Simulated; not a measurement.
# ClCd, PBE: a self-consistent calculation at fixed positions

Program: an electronic-structure code (development build), plane waves with its own PAW datasets. The cell is a known structure type with other elements put in, at an estimated volume. It was generated, and needn't be a real material.

## Input

Lengths are in Å, energies in eV and positions fractional. Keys for the starting density, mixing and convergence are left out.

```yaml
crystal:
  lattice:
    - [0.0, 2.966384, 2.966384]
    - [2.966384, 0.0, 2.966384]
    - [2.966384, 2.966384, 0.0]
  atoms:
    - { symbol: Cl, position: [0.5, 0.5, 0.5] }
    - { symbol: Cd, position: [0.0, 0.0, 0.0] }
kpoints:
  mp_grid: { grid: [5, 5, 5], shift: [0.0, 0.0, 0.0] }
magnetization:
  spin_polarized: false
scf:
  occupations: { method: fermi_dirac }
  lower_state_search: "off"
hamiltonian:
  pseudopotentials: { kind: paw }
  xc: pbe
basis:
  ecutwfc: 420
```

## Result

- Free energy: -9334.7861 eV per cell, -4667.3930 eV per atom (its zero depends on the PAW datasets)
- Energy extrapolated to zero smearing: -9334.7536 eV per cell
- Valence electrons: 27
- k-points at the start of the run: 10
- Spin: not polarised

Electrons near each atom are the smooth valence density's integral over a sphere (radii in Å: Cl 1.28, Cd 1.40). The spheres may overlap, only waves up to 11 Å⁻¹ are summed, and the values aren't ionic charges.

| Atom | Electrons |
|---|---|
| Cl 1 | 6.14 |
| Cd 2 | 18.53 |

Long-wave Fourier components of the smooth valence density, as its integral over the cell times exp(-iG·r), in electrons:

| h k l | d, Å | Re | Im |
|---|---|---|---|
| 0 0 1 | 3.425 | 10.4 | 0.00 |
| 0 1 0 | 3.425 | 10.4 | 0.00 |
| 1 0 0 | 3.425 | 10.4 | 0.00 |
| 1 1 1 | 3.425 | 10.4 | 0.00 |
| 0 1 1 | 2.966 | 16.8 | 0.00 |
| 1 0 1 | 2.966 | 16.8 | 0.00 |
| 1 1 0 | 2.966 | 16.8 | 0.00 |
| 0 1 -1 | 2.098 | 11.4 | 0.00 |
| 1 0 -1 | 2.098 | 11.4 | 0.00 |
| 1 1 2 | 2.098 | 11.4 | 0.00 |
| 1 -1 0 | 2.098 | 11.4 | 0.00 |
| 1 2 1 | 2.098 | 11.4 | 0.00 |
| 2 1 1 | 2.098 | 11.4 | 0.00 |
| 1 1 -1 | 1.789 | 7.15 | 0.00 |

This state isn't known to be the ground state.
